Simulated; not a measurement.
# OBi3, PBE: a self-consistent calculation at fixed positions

Program: an electronic-structure code (development build), plane waves with its own PAW datasets. The cell is a known structure type with other elements put in, at an estimated volume. It was generated, and needn't be a real material.

## Input

Lengths are in Å, energies in eV and positions fractional. Keys for the starting density, mixing and convergence are left out.

```yaml
crystal:
  lattice:
    - [4.522555, 0.0, 0.0]
    - [0.0, 4.522555, 0.0]
    - [0.0, 0.0, 4.522555]
  atoms:
    - { symbol: O, position: [0.0, 0.0, 0.0] }
    - { symbol: Bi, position: [0.0, 0.5, 0.5] }
    - { symbol: Bi, position: [0.5, 0.0, 0.5] }
    - { symbol: Bi, position: [0.5, 0.5, 0.0] }
kpoints:
  mp_grid: { grid: [4, 4, 4], shift: [0.5, 0.5, 0.5] }
magnetization:
  spin_polarized: false
scf:
  occupations: { method: fermi_dirac, width: 0.1186 }
  lower_state_search: "off"
hamiltonian:
  pseudopotentials: { kind: paw }
  xc: pbe
basis:
  ecutwfc: 420
```

## Result

- Free energy: -37752.9497 eV per cell, -9438.2374 eV per atom (its zero depends on the PAW datasets)
- Energy extrapolated to zero smearing: -37752.8505 eV per cell
- Valence electrons: 51
- k-points at the start of the run: 4
- Spin: not polarised

Electrons near each atom are the smooth valence density's integral over a sphere (radii in Å: O 0.95, Bi 1.40). The spheres may overlap, only waves up to 11 Å⁻¹ are summed, and the values aren't ionic charges.

| Atom | Electrons |
|---|---|
| O 1 | 5.34 |
| Bi 2 | 12.80 |
| Bi 3 | 12.80 |
| Bi 4 | 12.80 |

Long-wave Fourier components of the smooth valence density, as its integral over the cell times exp(-iG·r), in electrons:

| h k l | d, Å | Re | Im |
|---|---|---|---|
| 0 0 1 | 4.523 | -5.53 | 0.00 |
| 0 1 0 | 4.523 | -5.53 | 0.00 |
| 1 0 0 | 4.523 | -5.53 | 0.00 |
| 0 1 1 | 3.198 | -3.67 | 0.00 |
| 0 1 -1 | 3.198 | -3.67 | 0.00 |
| 1 0 1 | 3.198 | -3.67 | 0.00 |
| 1 0 -1 | 3.198 | -3.67 | 0.00 |
| 1 1 0 | 3.198 | -3.67 | 0.00 |
| 1 -1 0 | 3.198 | -3.67 | 0.00 |
| 1 1 1 | 2.611 | 24.0 | 0.00 |
| 1 1 -1 | 2.611 | 24.0 | 0.00 |
| 1 -1 1 | 2.611 | 24.0 | 0.00 |
| 1 -1 -1 | 2.611 | 24.0 | 0.00 |
| 0 0 2 | 2.261 | 19.6 | 0.00 |

This state isn't known to be the ground state.
